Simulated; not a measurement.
# CsSbF6, r2SCAN: a self-consistent calculation at fixed positions

Program: an electronic-structure code (development build), plane waves with its own PAW datasets. The cell matches entry 1529843 of the Crystallography Open Database, at 1.045 times its volume per atom.

## Input

Lengths are in Å, energies in eV and positions fractional. Keys for the starting density, mixing and convergence are left out.

```yaml
crystal:
  lattice:
    - [4.010681, 2.31557, 2.794558]
    - [-4.010681, 2.31557, 2.794558]
    - [0.0, -4.631139, 2.794558]
  atoms:
    - { symbol: Cs, position: [0.5, 0.5, 0.5] }
    - { symbol: Sb, position: [0.0, 0.0, 0.0] }
    - { symbol: F, position: [0.1993, 0.2839, 0.9179] }
    - { symbol: F, position: [0.9179, 0.1993, 0.2839] }
    - { symbol: F, position: [0.2839, 0.9179, 0.1993] }
    - { symbol: F, position: [0.8007, 0.7161, 0.0821] }
    - { symbol: F, position: [0.0821, 0.8007, 0.7161] }
    - { symbol: F, position: [0.7161, 0.0821, 0.8007] }
kpoints:
  mp_grid: { grid: [4, 4, 4], shift: [0.5, 0.5, 0.5] }
magnetization:
  spin_polarized: false
scf:
  occupations: { method: fermi_dirac }
  lower_state_search: "off"
hamiltonian:
  pseudopotentials: { kind: paw }
  xc: r2scan
basis:
  ecutwfc: 500
```

## Result

- Free energy: -17048.5659 eV per cell, -2131.0707 eV per atom (its zero depends on the PAW datasets)
- Energy extrapolated to zero smearing: -17048.5659 eV per cell
- Valence electrons: 66
- k-points at the start of the run: 12
- Spin: not polarised

Electrons near each atom are the smooth valence density's integral over a sphere (radii in Å: Cs 1.40, Sb 1.40, F 0.96). The spheres may overlap, only waves up to 11 Å⁻¹ are summed, and the values aren't ionic charges.

| Atom | Electrons |
|---|---|
| Cs 1 | 6.68 |
| Sb 2 | 14.22 |
| F 3 | 6.76 |
| F 4 | 6.76 |
| F 5 | 6.76 |
| F 6 | 6.76 |
| F 7 | 6.76 |
| F 8 | 6.76 |

Long-wave Fourier components of the smooth valence density, as the integral over the cell of the density times exp(-iG·r), in electrons:

| h k l | d, Å | Re | Im |
|---|---|---|---|
| 0 1 0 | 5.349 | 18.5 | 0.00 |
| 1 0 0 | 5.349 | 18.5 | 0.00 |
| 0 0 1 | 5.349 | 18.5 | 0.00 |
| 1 0 -1 | 4.011 | 15.0 | 0.00 |
| 1 -1 0 | 4.011 | 15.0 | 0.00 |
| 0 1 -1 | 4.011 | 15.0 | 0.00 |
| 0 1 1 | 3.589 | 14.3 | 0.00 |
| 1 0 1 | 3.589 | 14.3 | 0.00 |
| 1 1 0 | 3.589 | 14.3 | 0.00 |
| 1 -1 1 | 3.209 | 12.2 | 0.00 |
| 1 -1 -1 | 3.209 | 12.2 | 0.00 |
| 1 1 -1 | 3.209 | 12.2 | 0.00 |
| 1 1 1 | 2.795 | -20.1 | 0.00 |
| 0 2 0 | 2.675 | -2.15 | 0.00 |

This state isn't known to be the ground state.
